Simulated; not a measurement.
# V4H2Mg2Cl4, a composed functional: a self-consistent calculation at fixed positions

Program: an electronic-structure code (development build), plane waves with its own PAW datasets. The cell is a stack of two films. It was generated, and needn't be a real material.

## Input

Lengths are in Å, energies in eV and positions fractional. Keys for the starting density, mixing and convergence are left out.

```yaml
crystal:
  lattice:
    - [3.255924, -0.069995, -0.042241]
    - [1.199669, -3.883, -0.007637]
    - [-0.220645, -0.029672, 16.848736]
  atoms:
    - { symbol: V, position: [0.433644, 0.697981, 0.107823] }
    - { symbol: V, position: [0.830345, 0.701581, 0.2679] }
    - { symbol: V, position: [0.783628, 0.160814, 0.043186] }
    - { symbol: V, position: [0.109939, 0.242776, 0.189514] }
    - { symbol: H, position: [0.137725, 0.443712, 0.075408] }
    - { symbol: H, position: [0.444769, 0.476209, 0.226084] }
    - { symbol: Mg, position: [0.791511, 0.174678, 0.504633] }
    - { symbol: Mg, position: [0.108752, 0.555417, 0.832058] }
    - { symbol: Cl, position: [0.468132, 0.826012, 0.401987] }
    - { symbol: Cl, position: [0.827217, 0.194414, 0.757907] }
    - { symbol: Cl, position: [0.129487, 0.555912, 0.576178] }
    - { symbol: Cl, position: [0.508493, 0.899502, 0.918092] }
kpoints:
  mp_grid: { grid: [6, 5, 1], shift: [0.0, 0.0, 0.0] }
magnetization:
  spin_polarized: false
scf:
  occupations: { method: fermi_dirac }
  lower_state_search: "off"
hamiltonian:
  pseudopotentials: { kind: paw }
  xc: { exchange: { slater: 0.66, rpw86: 0.34 }, correlation: pbesol }
basis:
  ecutwfc: 420
```

## Result

- Free energy: -19551.4840 eV per cell, -1629.2903 eV per atom (its zero depends on the PAW datasets)
- Energy extrapolated to zero smearing: -19551.3268 eV per cell
- Valence electrons: 102
- k-points at the start of the run: 16
- Spin: not polarised

Electrons near each atom are the smooth valence density's integral over a sphere (radii in Å: V 1.40, H 0.66, Mg 1.40, Cl 1.28). The spheres may overlap, only waves up to 11 Å⁻¹ are summed, and the values aren't ionic charges.

| Atom | Electrons |
|---|---|
| V 1 | 12.43 |
| V 2 | 12.14 |
| V 3 | 12.19 |
| V 4 | 12.44 |
| H 5 | 0.68 |
| H 6 | 0.68 |
| Mg 7 | 8.84 |
| Mg 8 | 8.97 |
| Cl 9 | 6.18 |
| Cl 10 | 6.22 |
| Cl 11 | 6.20 |
| Cl 12 | 6.22 |

Long-wave Fourier components of the smooth valence density, as its integral over the cell times exp(-iG·r), in electrons:

| h k l | d, Å | Re | Im |
|---|---|---|---|
| 0 0 1 | 16.844 | 16.3 | -19.2 |
| 0 0 2 | 8.422 | -0.83 | -10.7 |
| 0 0 3 | 5.615 | -21.3 | -2.33 |
| 0 0 4 | 4.211 | 6.69 | -14.0 |
| 0 1 0 | 3.856 | -2.65 | -0.14 |
| 0 1 1 | 3.763 | 6.38 | -1.88 |
| 0 1 -1 | 3.756 | -5.36 | 1.99 |
| 0 1 2 | 3.512 | 1.19 | -4.98 |
| 0 1 -2 | 3.500 | 22.5 | -9.37 |
| 0 0 5 | 3.369 | -2.00 | -9.24 |
| 0 1 3 | 3.185 | 2.09 | 0.83 |
| 0 1 -3 | 3.172 | 13.3 | 13.2 |
| 1 0 0 | 3.089 | 8.88 | 8.61 |
| 1 0 -1 | 3.053 | -6.68 | -6.38 |

This state isn't known to be the ground state.
